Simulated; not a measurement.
# Al2LuGe2, PBE: a self-consistent calculation at fixed positions

Program: an electronic-structure code (development build), plane waves with its own PAW datasets. The cell is strained, with displaced atoms. It was generated, and needn't be a real material.

## Input

Lengths are in Å, energies in eV and positions fractional. Keys for the starting density, mixing and convergence are left out.

```yaml
crystal:
  lattice:
    - [4.350318, -0.058018, 0.040572]
    - [-2.225404, 3.696971, -0.025544]
    - [0.064515, -0.009654, 6.795671]
  atoms:
    - { symbol: Al, position: [0.349248, 0.632708, 0.662534] }
    - { symbol: Al, position: [0.667784, 0.34814, 0.336701] }
    - { symbol: Lu, position: [0.973037, 0.97247, 0.02142] }
    - { symbol: Ge, position: [0.331345, 0.633238, 0.228066] }
    - { symbol: Ge, position: [0.642566, 0.381944, 0.770757] }
kpoints:
  mp_grid: { grid: [5, 5, 3], shift: [0.0, 0.5, 0.0] }
magnetization:
  spin_polarized: false
scf:
  occupations: { method: fermi_dirac, width: 0.0502 }
  lower_state_search: "off"
hamiltonian:
  pseudopotentials: { kind: paw }
  xc: pbe
basis:
  ecutwfc: 420
```

## Result

- Free energy: -24397.8060 eV per cell, -4879.5612 eV per atom (its zero depends on the PAW datasets)
- Energy extrapolated to zero smearing: -24397.7984 eV per cell
- Valence electrons: 59
- k-points at the start of the run: 38
- Spin: not polarised

Electrons near each atom are the smooth valence density's integral over a sphere (radii in Å: Al 1.40, Lu 1.40, Ge 1.40). The spheres may overlap, only waves up to 11 Å⁻¹ are summed, and the values aren't ionic charges.

| Atom | Electrons |
|---|---|
| Al 1 | 2.03 |
| Al 2 | 2.00 |
| Lu 3 | 22.90 |
| Ge 4 | 13.16 |
| Ge 5 | 13.16 |

Long-wave Fourier components of the smooth valence density, as its integral over the cell times exp(-iG·r), in electrons:

| h k l | d, Å | Re | Im |
|---|---|---|---|
| 0 0 1 | 6.795 | 23.8 | -3.03 |
| 1 -1 0 | 3.785 | 14.5 | -0.58 |
| 1 0 0 | 3.697 | 5.73 | 2.30 |
| 0 1 0 | 3.667 | 2.37 | 3.95 |
| 0 0 2 | 3.397 | -3.10 | -5.06 |
| 1 -1 1 | 3.332 | 36.4 | 0.21 |
| 1 -1 -1 | 3.283 | -1.10 | -0.38 |
| 1 0 1 | 3.268 | 1.07 | -1.00 |
| 0 1 -1 | 3.230 | 2.14 | 6.34 |
| 1 0 -1 | 3.228 | 31.5 | 6.60 |
| 0 1 1 | 3.224 | 29.7 | 0.12 |
| 1 -1 2 | 2.551 | 22.9 | -3.15 |
| 1 0 2 | 2.520 | 20.7 | -1.02 |
| 1 -1 -2 | 2.507 | 13.3 | 3.89 |

This state isn't known to be the ground state.
